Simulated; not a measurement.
# Sn2H8, a composed functional: a self-consistent calculation at fixed positions

Program: an electronic-structure code (development build), plane waves with its own PAW datasets. The cell is strained, with displaced atoms. It was generated, and needn't be a real material.

## Input

Lengths are in Å, energies in eV and positions fractional. Keys for the starting density, mixing and convergence are left out.

```yaml
crystal:
  lattice:
    - [-6.5e-05, 4.559052, -0.050017]
    - [4.561807, -2.27959, 0.014733]
    - [-0.139837, 2.363534, -7.521998]
  atoms:
    - { symbol: Sn, position: [0.911261, 0.722013, 0.748613] }
    - { symbol: Sn, position: [0.057052, 0.228479, 0.24967] }
    - { symbol: H, position: [0.98347, 0.466626, 0.795169] }
    - { symbol: H, position: [0.357354, 0.074037, 0.675801] }
    - { symbol: H, position: [0.022466, 0.554049, 0.192866] }
    - { symbol: H, position: [0.699181, 0.929816, 0.282177] }
    - { symbol: H, position: [0.755764, 0.649319, 0.561075] }
    - { symbol: H, position: [0.671983, 0.833191, 0.929035] }
    - { symbol: H, position: [0.24347, 0.372885, 0.424658] }
    - { symbol: H, position: [0.296497, 0.150543, 0.087938] }
kpoints:
  mp_grid: { grid: [3, 2, 2], shift: [0, 0, 0] }
magnetization:
  spin_polarized: false
scf:
  occupations: { method: fermi_dirac }
hamiltonian:
  pseudopotentials: { kind: paw }
  xc:
    exchange: pbe
    correlation: pbe
    exx: { coeff: 0.364, omega: 0.297 }
basis:
  ecutwfc: 420
```

## Result

The hybrid ran on the mesh above. Its free energy and density were then corrected to a 5×4×3 mesh, by adding the change that a PBE run showed between the two meshes.

- Free energy: -12184.1453 eV per cell, -1218.4145 eV per atom (its zero depends on the PAW datasets)
- Valence electrons: 36
- k-points at the start of the run: 8
- Spin: not polarised

Electrons near each atom are the smooth valence density's integral over a sphere (radii in Å: Sn 1.40, H 0.66). The spheres may overlap, only waves up to 11 Å⁻¹ are summed, and the values aren't ionic charges.

| Atom | Electrons |
|---|---|
| Sn 1 | 12.51 |
| Sn 2 | 12.67 |
| H 3 | 0.71 |
| H 4 | 0.57 |
| H 5 | 0.61 |
| H 6 | 0.69 |
| H 7 | 0.64 |
| H 8 | 0.66 |
| H 9 | 0.65 |
| H 10 | 0.76 |

Long-wave Fourier components of the smooth valence density, as its integral over the cell times exp(-iG·r), in electrons:

| h k l | d, Å | Re | Im |
|---|---|---|---|
| 0 0 1 | 7.496 | -0.18 | -0.23 |
| 0 1 0 | 4.561 | -0.68 | 0.12 |
| 1 -1 1 | 3.961 | 18.2 | -1.08 |
| 1 0 1 | 3.948 | -8.80 | -1.08 |
| 0 1 -1 | 3.925 | 20.3 | 3.09 |
| 1 0 0 | 3.923 | 17.9 | 1.74 |
| 1 -1 0 | 3.907 | 8.73 | -0.39 |
| 0 1 1 | 3.868 | -18.7 | -3.05 |
| 0 0 2 | 3.748 | -19.8 | -0.67 |
| 1 -1 2 | 3.202 | -7.81 | 0.32 |
| 1 0 2 | 3.179 | -17.0 | -1.68 |
| 1 0 -1 | 3.140 | 7.76 | 0.96 |
| 1 -1 -1 | 3.118 | -16.9 | 1.41 |
| 0 1 -2 | 2.919 | 0.50 | 0.52 |

This state isn't known to be the ground state.
